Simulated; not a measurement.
# La2GeMgO6, PBEsol: a self-consistent calculation at fixed positions

Program: an electronic-structure code (development build), plane waves with its own PAW datasets. The cell is strained, with displaced atoms. It was generated, and needn't be a real material.

## Input

Lengths are in Å, energies in eV and positions fractional. Keys for the starting density, mixing and convergence are left out.

```yaml
crystal:
  lattice:
    - [2.743941, 1.571262, 4.392046]
    - [-2.72329, 1.560218, 4.383191]
    - [0.000761, -3.148332, 4.393654]
  atoms:
    - { symbol: La, position: [0.75936, 0.748136, 0.748999] }
    - { symbol: Ge, position: [0.502888, 0.503986, 0.50065] }
    - { symbol: Mg, position: [0.001807, 0.004388, 0.996779] }
    - { symbol: O, position: [0.694377, 0.253298, 0.784766] }
    - { symbol: O, position: [0.790844, 0.686354, 0.250718] }
    - { symbol: O, position: [0.253694, 0.791123, 0.684674] }
    - { symbol: O, position: [0.211352, 0.325489, 0.729009] }
    - { symbol: O, position: [0.734286, 0.20496, 0.326344] }
    - { symbol: O, position: [0.317276, 0.732441, 0.210085] }
    - { symbol: La, position: [0.240172, 0.245856, 0.253605] }
kpoints:
  mp_grid: { grid: [4, 4, 4], shift: [0.0, 0.0, 0.0] }
magnetization:
  spin_polarized: false
scf:
  occupations: { method: fermi_dirac }
  lower_state_search: "off"
hamiltonian:
  pseudopotentials: { kind: paw }
  xc: pbesol
basis:
  ecutwfc: 420
```

## Result

- Free energy: -21866.7611 eV per cell, -2186.6761 eV per atom (its zero depends on the PAW datasets)
- Energy extrapolated to zero smearing: -21866.7611 eV per cell
- Valence electrons: 82
- k-points at the start of the run: 36
- Spin: not polarised

Electrons near each atom are the smooth valence density's integral over a sphere (radii in Å: La 1.40, Ge 1.40, Mg 1.40, O 0.95). The spheres may overlap, only waves up to 11 Å⁻¹ are summed, and the values aren't ionic charges.

| Atom | Electrons |
|---|---|
| La 1 | 8.23 |
| Ge 2 | 15.35 |
| Mg 3 | 9.98 |
| O 4 | 5.76 |
| O 5 | 5.77 |
| O 6 | 5.78 |
| O 7 | 5.78 |
| O 8 | 5.77 |
| O 9 | 5.76 |
| La 10 | 8.20 |

Long-wave Fourier components of the smooth valence density, as its integral over the cell times exp(-iG·r), in electrons:

| h k l | d, Å | Re | Im |
|---|---|---|---|
| 1 0 0 | 4.460 | -4.31 | 0.23 |
| 0 0 1 | 4.442 | -6.11 | 0.37 |
| 0 1 0 | 4.439 | -5.33 | 0.24 |
| 1 1 1 | 4.390 | -7.13 | 0.28 |
| 1 0 1 | 3.844 | 16.2 | 0.70 |
| 0 1 1 | 3.843 | 16.4 | 0.59 |
| 1 1 0 | 3.828 | 16.5 | 0.01 |
| 1 -1 0 | 2.734 | 13.2 | 0.67 |
| 1 0 -1 | 2.729 | 13.7 | -0.59 |
| 0 1 -1 | 2.720 | 13.2 | 0.47 |
| 2 1 1 | 2.705 | 14.9 | -0.27 |
| 1 1 2 | 2.702 | 15.3 | 0.07 |
| 1 2 1 | 2.695 | 15.3 | -0.28 |
| 1 -1 -1 | 2.331 | -0.86 | 0.30 |

This state isn't known to be the ground state.
